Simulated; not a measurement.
# GaBrBi, PBE0 with spin-orbit coupling: a self-consistent calculation at fixed positions

Program: an electronic-structure code (development build), plane waves with its own PAW datasets. The cell is a known structure type with other elements put in, then strained and with its atoms displaced. It was generated, and needn't be a real material.

## Input

Lengths are in Å, energies in eV and positions fractional. Keys for the starting density, mixing and convergence are left out.

```yaml
crystal:
  lattice:
    - [4.035175, 0.004072, -0.05112]
    - [-2.014061, 3.42797, 0.029873]
    - [-0.080397, 0.007832, 6.214048]
  atoms:
    - { symbol: Ga, position: [0.669818, 0.308956, 0.415359] }
    - { symbol: Br, position: [0.353984, 0.666771, 0.74805] }
    - { symbol: Bi, position: [0.996276, 0.003594, 0.987306] }
kpoints:
  mp_grid: { grid: [3, 3, 2], shift: [0, 0, 0] }
magnetization:
  noncollinear: true
  spin_orbit: true
scf:
  occupations: { method: fermi_dirac, width: 0.0102 }
hamiltonian:
  pseudopotentials: { kind: paw_fr }
  xc: pbe0
basis:
  ecutwfc: 420
```

## Result

The hybrid ran on the mesh above. Its free energy and density were then corrected to a 5×5×3 mesh, by adding the change that a PBE run showed between the two meshes.

- Free energy: -18974.9742 eV per cell, -6324.9914 eV per atom (its zero depends on the PAW datasets)
- Valence electrons: 35
- k-points at the start of the run: 10
- Spin: spinor wavefunctions, with every site's spin moment under 0.01 μB

Electrons near each atom are the smooth valence density's integral over a sphere (radii in Å: Ga 1.40, Br 1.40, Bi 1.40). The spheres may overlap, only waves up to 11 Å⁻¹ are summed, and the values aren't ionic charges.

| Atom | Electrons |
|---|---|
| Ga 1 | 11.52 |
| Br 2 | 6.21 |
| Bi 3 | 12.87 |

Long-wave Fourier components of the smooth valence density, as its integral over the cell times exp(-iG·r), in electrons:

| h k l | d, Å | Re | Im |
|---|---|---|---|
| 0 0 1 | 6.213 | 2.43 | 0.69 |
| 1 0 0 | 3.481 | 2.26 | 5.89 |
| 1 -1 0 | 3.474 | 1.48 | -3.75 |
| 0 1 0 | 3.430 | 3.75 | -6.17 |
| 0 0 2 | 3.106 | 9.53 | 9.21 |
| 1 0 -1 | 3.064 | 5.50 | -7.75 |
| 1 -1 -1 | 3.063 | 19.3 | 3.87 |
| 1 0 1 | 3.010 | 18.0 | -5.51 |
| 0 1 1 | 3.006 | 4.01 | 7.91 |
| 1 -1 1 | 3.003 | 6.72 | 8.77 |
| 0 1 -1 | 2.999 | 17.4 | 6.17 |
| 1 -1 -2 | 2.343 | -1.40 | -0.66 |
| 1 0 -2 | 2.342 | 10.8 | 7.00 |
| 0 1 2 | 2.305 | 11.2 | -6.39 |

This state isn't known to be the ground state.
